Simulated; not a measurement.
# Ga4Se8Sr2, r2SCAN: a self-consistent calculation at fixed positions

Program: an electronic-structure code (development build), plane waves with its own PAW datasets. The cell is a known structure type with other elements put in, at an estimated volume. It was generated, and needn't be a real material.

## Input

Lengths are in Å, energies in eV and positions fractional. Keys for the starting density, mixing and convergence are left out.

```yaml
crystal:
  lattice:
    - [3.149798, 5.430831, 0.0]
    - [3.149798, -5.430831, 0.0]
    - [0.0, 0.0, -10.873812]
  atoms:
    - { symbol: Ga, position: [0.2411, 0.7565, 0.0] }
    - { symbol: Ga, position: [0.7589, 0.2435, 0.0] }
    - { symbol: Ga, position: [0.7565, 0.2411, 0.5] }
    - { symbol: Ga, position: [0.2435, 0.7589, 0.5] }
    - { symbol: Se, position: [0.5, 0.0, 0.6739] }
    - { symbol: Se, position: [0.0, 0.5, 0.8261] }
    - { symbol: Se, position: [0.5, 0.0, 0.3261] }
    - { symbol: Se, position: [0.0, 0.5, 0.1739] }
    - { symbol: Se, position: [0.6637, 0.8171, 0.0] }
    - { symbol: Se, position: [0.3363, 0.1829, 0.0] }
    - { symbol: Se, position: [0.8171, 0.6637, 0.5] }
    - { symbol: Se, position: [0.1829, 0.3363, 0.5] }
    - { symbol: Sr, position: [0.5, 0.5, 0.75] }
    - { symbol: Sr, position: [0.5, 0.5, 0.25] }
kpoints:
  mp_grid: { grid: [4, 4, 2], shift: [0.0, 0.0, 0.0] }
magnetization:
  spin_polarized: false
scf:
  occupations: { method: fermi_dirac }
  lower_state_search: "off"
hamiltonian:
  pseudopotentials: { kind: paw }
  xc: r2scan
basis:
  ecutwfc: 500
```

## Result

- Free energy: -66113.4682 eV per cell, -4722.3906 eV per atom (its zero depends on the PAW datasets)
- Energy extrapolated to zero smearing: -66113.4682 eV per cell
- Valence electrons: 200
- k-points at the start of the run: 14
- Spin: not polarised

Electrons near each atom are the smooth valence density's integral over a sphere (radii in Å: Ga 1.40, Se 1.40, Sr 1.40). The spheres may overlap, only waves up to 11 Å⁻¹ are summed, and the values aren't ionic charges.

| Atom | Electrons |
|---|---|
| Ga 1 | 12.05 |
| Ga 2 | 12.05 |
| Ga 3 | 12.05 |
| Ga 4 | 12.05 |
| Se 5 | 15.05 |
| Se 6 | 15.05 |
| Se 7 | 15.05 |
| Se 8 | 15.05 |
| Se 9 | 15.06 |
| Se 10 | 15.06 |
| Se 11 | 15.06 |
| Se 12 | 15.06 |
| Sr 13 | 8.01 |
| Sr 14 | 8.01 |

Long-wave Fourier components of the smooth valence density, as the integral over the cell of the density times exp(-iG·r), in electrons:

| h k l | d, Å | Re | Im |
|---|---|---|---|
| 0 1 0 | 5.449 | -15.6 | 0.00 |
| 1 0 0 | 5.449 | -15.6 | 0.00 |
| 0 0 2 | 5.437 | 54.2 | 0.00 |
| 1 -1 0 | 5.431 | -54.3 | 0.00 |
| 0 1 1 | 4.872 | -0.19 | 0.00 |
| 0 1 -1 | 4.872 | -0.19 | 0.00 |
| 1 0 1 | 4.872 | 0.19 | 0.00 |
| 1 0 -1 | 4.872 | 0.19 | 0.00 |
| 0 1 2 | 3.849 | 11.0 | 0.00 |
| 0 1 -2 | 3.849 | 11.0 | 0.00 |
| 1 0 2 | 3.849 | 11.0 | 0.00 |
| 1 0 -2 | 3.849 | 11.0 | 0.00 |
| 1 -1 2 | 3.842 | 5.27 | 0.00 |
| 1 -1 -2 | 3.842 | 5.27 | 0.00 |

This state isn't known to be the ground state.
